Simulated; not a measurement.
# LaSi2Ta2, a composed functional: a self-consistent calculation at fixed positions

Program: an electronic-structure code (development build), plane waves with its own PAW datasets. The cell is a known structure type with other elements put in, at an estimated volume. It was generated, and needn't be a real material.

## Input

Lengths are in Å, energies in eV and positions fractional. Keys for the starting density, mixing and convergence are left out.

```yaml
crystal:
  lattice:
    - [0.0, 4.238177, 0.0]
    - [4.238177, 0.0, 0.0]
    - [2.119088, 2.119088, -4.974019]
  atoms:
    - { symbol: La, position: [0.0, 0.0, 0.0] }
    - { symbol: Si, position: [0.39, 0.39, 0.22] }
    - { symbol: Si, position: [0.61, 0.61, 0.78] }
    - { symbol: Ta, position: [0.75, 0.25, 0.5] }
    - { symbol: Ta, position: [0.25, 0.75, 0.5] }
kpoints:
  mp_grid: { grid: [5, 5, 4], shift: [0.0, 0.0, 0.0] }
magnetization:
  spin_polarized: false
scf:
  occupations: { method: fermi_dirac }
  lower_state_search: "off"
hamiltonian:
  pseudopotentials: { kind: paw }
  xc:
    exchange: { pbe: { weight: 1.0, kappa: 0.827, mu: 0.1464 } }
    correlation: pbesol
basis:
  ecutwfc: 420
```

## Result

- Free energy: -27120.8970 eV per cell, -5424.1794 eV per atom (its zero depends on the PAW datasets)
- Energy extrapolated to zero smearing: -27120.8364 eV per cell
- Valence electrons: 45
- k-points at the start of the run: 33
- Spin: not polarised

Electrons near each atom are the smooth valence density's integral over a sphere (radii in Å: La 1.40, Si 1.40, Ta 1.40). The spheres may overlap, only waves up to 11 Å⁻¹ are summed, and the values aren't ionic charges.

| Atom | Electrons |
|---|---|
| La 1 | 8.39 |
| Si 2 | 4.06 |
| Si 3 | 4.06 |
| Ta 4 | 11.49 |
| Ta 5 | 11.49 |

Long-wave Fourier components of the smooth valence density, as its integral over the cell times exp(-iG·r), in electrons:

| h k l | d, Å | Re | Im |
|---|---|---|---|
| 0 0 1 | 4.974 | -11.6 | 0.00 |
| 0 1 0 | 3.899 | 2.85 | 0.00 |
| 0 1 1 | 3.899 | 2.84 | 0.00 |
| 1 0 0 | 3.899 | 2.85 | 0.00 |
| 1 0 1 | 3.899 | 2.84 | 0.00 |
| 1 1 1 | 2.997 | -6.89 | 0.00 |
| 1 -1 0 | 2.997 | -6.89 | 0.00 |
| 0 1 2 | 2.612 | 3.78 | 0.00 |
| 0 1 -1 | 2.612 | 3.77 | 0.00 |
| 1 0 2 | 2.612 | 3.78 | 0.00 |
| 1 0 -1 | 2.612 | 3.77 | 0.00 |
| 1 1 0 | 2.567 | 13.8 | 0.00 |
| 1 1 2 | 2.567 | 13.8 | 0.00 |
| 1 -1 1 | 2.567 | 13.8 | 0.00 |

This state isn't known to be the ground state.
